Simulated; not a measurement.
# Yb2Si2O7, PBE: a self-consistent calculation at fixed positions

Program: an electronic-structure code (development build), plane waves with its own PAW datasets. The cell is a slab in vacuum. It was generated, and needn't be a real material.

## Input

Lengths are in Å, energies in eV and positions fractional. Keys for the starting density, mixing and convergence are left out.

```yaml
crystal:
  lattice:
    - [5.573205, 0.0, 0.0]
    - [0.604246, 4.559657, 0.0]
    - [0.0, 0.0, 15.318996]
  atoms:
    - { symbol: Yb, position: [0.677666, 0.006256, 0.019341] }
    - { symbol: Yb, position: [0.180634, 0.059657, 0.157342] }
    - { symbol: Si, position: [0.93816, 0.744009, 0.337042] }
    - { symbol: Si, position: [0.64841, 0.485425, 0.181318] }
    - { symbol: O, position: [0.793466, 0.60643, 0.260917] }
    - { symbol: O, position: [0.346213, 0.306573, 0.041085] }
    - { symbol: O, position: [0.520868, 0.76051, 0.123037] }
    - { symbol: O, position: [0.05669, 0.794295, 0.043493] }
    - { symbol: O, position: [0.434102, 0.324033, 0.230293] }
    - { symbol: O, position: [0.813492, 0.263583, 0.126206] }
    - { symbol: O, position: [0.156695, 0.90781, 0.293802] }
kpoints:
  mp_grid: { grid: [3, 4, 1], shift: [0.0, 0.5, 0.0] }
magnetization:
  spin_polarized: false
scf:
  occupations: { method: fermi_dirac }
  lower_state_search: "off"
hamiltonian:
  pseudopotentials: { kind: paw }
  xc: pbe
basis:
  ecutwfc: 420
```

## Result

- Free energy: -32836.8328 eV per cell, -2985.1666 eV per atom (its zero depends on the PAW datasets)
- Energy extrapolated to zero smearing: -32836.5333 eV per cell
- Valence electrons: 98
- k-points at the start of the run: 6
- Spin: not polarised

Electrons near each atom are the smooth valence density's integral over a sphere (radii in Å: Yb 1.40, Si 1.40, O 0.95). The spheres may overlap, only waves up to 11 Å⁻¹ are summed, and the values aren't ionic charges.

| Atom | Electrons |
|---|---|
| Yb 1 | 22.15 |
| Yb 2 | 22.09 |
| Si 3 | 4.88 |
| Si 4 | 7.64 |
| O 5 | 5.98 |
| O 6 | 5.43 |
| O 7 | 5.84 |
| O 8 | 5.44 |
| O 9 | 5.70 |
| O 10 | 5.95 |
| O 11 | 5.70 |

Long-wave Fourier components of the smooth valence density, as its integral over the cell times exp(-iG·r), in electrons:

| h k l | d, Å | Re | Im |
|---|---|---|---|
| 0 0 1 | 15.319 | 54.5 | -58.4 |
| 0 0 2 | 7.660 | 3.10 | -40.5 |
| 1 0 0 | 5.525 | -1.37 | 0.24 |
| 1 0 1 | 5.197 | -17.4 | 2.40 |
| 1 0 -1 | 5.197 | 1.76 | 10.9 |
| 0 0 3 | 5.106 | 2.42 | -12.1 |
| 0 1 0 | 4.560 | 33.2 | -4.53 |
| 1 0 2 | 4.481 | -16.8 | 20.1 |
| 1 0 -2 | 4.481 | -1.59 | 15.7 |
| 0 1 1 | 4.370 | 23.5 | -20.5 |
| 0 1 -1 | 4.370 | 29.8 | 6.09 |
| 0 1 2 | 3.918 | 3.62 | -16.2 |
| 0 1 -2 | 3.918 | 25.5 | 17.3 |
| 0 0 4 | 3.830 | 8.99 | -7.61 |

This state isn't known to be the ground state.
